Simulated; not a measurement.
# PO2H3, a composed functional: a self-consistent calculation at fixed positions

Program: an electronic-structure code (development build), plane waves with its own PAW datasets. The system is an isolated atom, molecule or cluster in a periodic box.

## Input

Lengths are in Å, energies in eV and positions fractional. Keys for the starting density, mixing and convergence are left out.

```yaml
crystal:
  lattice:
    - [14.658004, 0.0, 0.0]
    - [0.0, 13.174481, 0.0]
    - [0.0, 0.0, 14.946291]
  atoms:
    - { symbol: P, position: [0.495520194, 0.454833766, 0.570500107] }
    - { symbol: O, position: [0.478817574, 0.477485101, 0.458145274] }
    - { symbol: O, position: [0.55870021, 0.513604779, 0.430720154] }
    - { symbol: H, position: [0.536486233, 0.545166234, 0.590157172] }
    - { symbol: H, position: [0.408800471, 0.480501452, 0.599084569] }
    - { symbol: H, position: [0.591199529, 0.460712167, 0.400915431] }
kpoints:
  mp_grid: { grid: [1, 1, 1], shift: [0.0, 0.0, 0.0] }
magnetization:
  spin_polarized: false
scf:
  occupations: { method: fermi_dirac, width: 0.0313 }
  lower_state_search: "off"
hamiltonian:
  pseudopotentials: { kind: paw }
  xc: { exchange: { slater: 0.31, b88: 0.69 }, correlation: lda }
total_charge: 1
basis:
  ecutwfc: 420
```

## Result

- Free energy: -1935.5170 eV per cell, -322.5862 eV per atom (its zero depends on the PAW datasets)
- Energy extrapolated to zero smearing: -1935.4953 eV per cell
- Valence electrons: 19
- k-points at the start of the run: 1
- Spin: not polarised

Electrons near each atom are the smooth valence density's integral over a sphere (radii in Å: P 1.39, O 0.95, H 0.66). The spheres may overlap, only waves up to 11 Å⁻¹ are summed, and the values aren't ionic charges.

| Atom | Electrons |
|---|---|
| P 1 | 5.25 |
| O 2 | 5.85 |
| O 3 | 5.99 |
| H 4 | 0.76 |
| H 5 | 0.75 |
| H 6 | 1.06 |

Long-wave Fourier components of the smooth valence density, as its integral over the cell times exp(-iG·r), in electrons:

| h k l | d, Å | Re | Im |
|---|---|---|---|
| 0 0 1 | 14.946 | -17.0 | -1.62 |
| 1 0 0 | 14.658 | -17.9 | 1.33 |
| 0 1 0 | 13.175 | -18.2 | -1.51 |
| 1 0 1 | 10.465 | 17.2 | 0.34 |
| 1 0 -1 | 10.465 | 15.0 | -2.65 |
| 0 1 1 | 9.883 | 16.7 | 3.06 |
| 0 1 -1 | 9.883 | 16.0 | -0.34 |
| 1 1 0 | 9.798 | 16.8 | 0.15 |
| 1 -1 0 | 9.798 | 17.5 | -2.75 |
| 1 1 1 | 8.194 | -16.5 | -1.77 |
| 1 1 -1 | 8.194 | -13.7 | 1.39 |
| 1 -1 1 | 8.194 | -16.5 | 0.87 |
| 1 -1 -1 | 8.194 | -15.0 | 4.02 |
| 0 0 2 | 7.473 | 11.9 | 3.27 |

This state isn't known to be the ground state.
